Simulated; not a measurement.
# Rh2Te4, PBE0: a self-consistent calculation at fixed positions

Program: an electronic-structure code (development build), plane waves with its own PAW datasets. The cell is a known structure type with other elements put in, at an estimated volume. It was generated, and needn't be a real material.

## Input

Lengths are in Å, energies in eV and positions fractional. Keys for the starting density, mixing and convergence are left out.

```yaml
crystal:
  lattice:
    - [5.261863, 0.0, 0.0]
    - [0.0, 6.36843, 0.0]
    - [0.0, 0.0, 3.98933]
  atoms:
    - { symbol: Rh, position: [0.0, 0.0, 0.0] }
    - { symbol: Rh, position: [0.5, 0.5, 0.5] }
    - { symbol: Te, position: [0.2181, 0.3676, 0.0] }
    - { symbol: Te, position: [0.7819, 0.6324, 0.0] }
    - { symbol: Te, position: [0.7181, 0.1324, 0.5] }
    - { symbol: Te, position: [0.2819, 0.8676, 0.5] }
kpoints:
  mp_grid: { grid: [2, 2, 3], shift: [0, 0, 0] }
magnetization:
  spin_polarized: false
scf:
  occupations: { method: fermi_dirac, width: 0.0191 }
hamiltonian:
  pseudopotentials: { kind: paw }
  xc: pbe0
basis:
  ecutwfc: 420
```

## Result

The hybrid ran on the mesh above. Its free energy and density were then corrected to a 4×3×5 mesh, by adding the change that a PBE run showed between the two meshes.

- Free energy: -40745.1369 eV per cell, -6790.8561 eV per atom (its zero depends on the PAW datasets)
- Valence electrons: 98
- k-points at the start of the run: 8
- Spin: not polarised

Electrons near each atom are the smooth valence density's integral over a sphere (radii in Å: Rh 1.40, Te 1.40). The spheres may overlap, only waves up to 11 Å⁻¹ are summed, and the values aren't ionic charges.

| Atom | Electrons |
|---|---|
| Rh 1 | 16.59 |
| Rh 2 | 16.59 |
| Te 3 | 14.18 |
| Te 4 | 14.18 |
| Te 5 | 14.18 |
| Te 6 | 14.18 |

Long-wave Fourier components of the smooth valence density, as the integral over the cell of the density times exp(-iG·r), in electrons:

| h k l | d, Å | Re | Im |
|---|---|---|---|
| 1 1 0 | 4.056 | 20.0 | 0.00 |
| 1 -1 0 | 4.056 | 20.0 | 0.00 |
| 0 1 1 | 3.381 | -4.08 | 0.00 |
| 0 1 -1 | 3.381 | -4.08 | 0.00 |
| 0 2 0 | 3.184 | 19.0 | 0.00 |
| 1 0 1 | 3.179 | 30.4 | 0.00 |
| 1 0 -1 | 3.179 | 30.4 | 0.00 |
| 1 1 1 | 2.844 | -25.7 | 0.00 |
| 1 1 -1 | 2.844 | -25.7 | 0.00 |
| 1 -1 1 | 2.844 | 25.7 | 0.00 |
| 1 -1 -1 | 2.844 | 25.7 | 0.00 |
| 1 2 0 | 2.724 | 33.4 | 0.00 |
| 1 -2 0 | 2.724 | -33.4 | 0.00 |
| 2 0 0 | 2.631 | -11.6 | 0.00 |

This state isn't known to be the ground state.
